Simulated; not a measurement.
# PLa, PBE: a self-consistent calculation at fixed positions

Program: an electronic-structure code (development build), plane waves with its own PAW datasets. The cell is a crystal's, with a point defect. It was generated, and needn't be a real material.

## Input

Lengths are in Å, energies in eV and positions fractional. Keys for the starting density, mixing and convergence are left out.

```yaml
crystal:
  lattice:
    - [0.028375, 2.994267, 2.916139]
    - [2.96296, 0.060387, 2.884127]
    - [2.917374, 2.916669, 0.105973]
  atoms:
    - { symbol: P, position: [0.572183, 0.542208, 0.322736] }
    - { symbol: La, position: [0.001315, 0.975499, 0.059677] }
kpoints:
  mp_grid: { grid: [5, 5, 6], shift: [0.0, 0.0, 0.5] }
magnetization:
  spin_polarized: false
scf:
  occupations: { method: cold, width: 0.0103 }
  lower_state_search: "off"
hamiltonian:
  pseudopotentials: { kind: paw }
  xc: pbe
basis:
  ecutwfc: 420
```

## Result

- Free energy: -7007.3649 eV per cell, -3503.6824 eV per atom (its zero depends on the PAW datasets)
- Energy extrapolated to zero smearing: -7007.3649 eV per cell
- Valence electrons: 16
- k-points at the start of the run: 75
- Spin: not polarised

Electrons near each atom are the smooth valence density's integral over a sphere (radii in Å: P 1.39, La 1.40). The spheres may overlap, only waves up to 11 Å⁻¹ are summed, and the values aren't ionic charges.

| Atom | Electrons |
|---|---|
| P 1 | 4.90 |
| La 2 | 8.49 |

Long-wave Fourier components of the smooth valence density, as its integral over the cell times exp(-iG·r), in electrons:

| h k l | d, Å | Re | Im |
|---|---|---|---|
| 1 1 1 | 3.423 | 2.58 | -2.06 |
| 1 0 0 | 3.377 | 2.73 | 1.00 |
| 0 1 0 | 3.327 | 2.48 | 1.33 |
| 0 0 1 | 3.258 | 3.36 | -3.78 |
| 0 1 1 | 2.925 | 4.91 | 0.55 |
| 1 0 1 | 2.923 | 4.97 | -0.29 |
| 1 1 0 | 2.844 | 4.87 | -0.61 |
| 2 1 1 | 2.089 | 2.00 | -0.42 |
| 1 -1 0 | 2.075 | 1.95 | -0.33 |
| 1 2 1 | 2.066 | 1.94 | -0.07 |
| 1 1 2 | 2.061 | 1.31 | -0.51 |
| 1 0 -1 | 2.013 | 1.34 | 0.20 |
| 0 1 -1 | 1.991 | 1.24 | 0.41 |
| 2 1 2 | 1.783 | 0.72 | -0.49 |

This state isn't known to be the ground state.
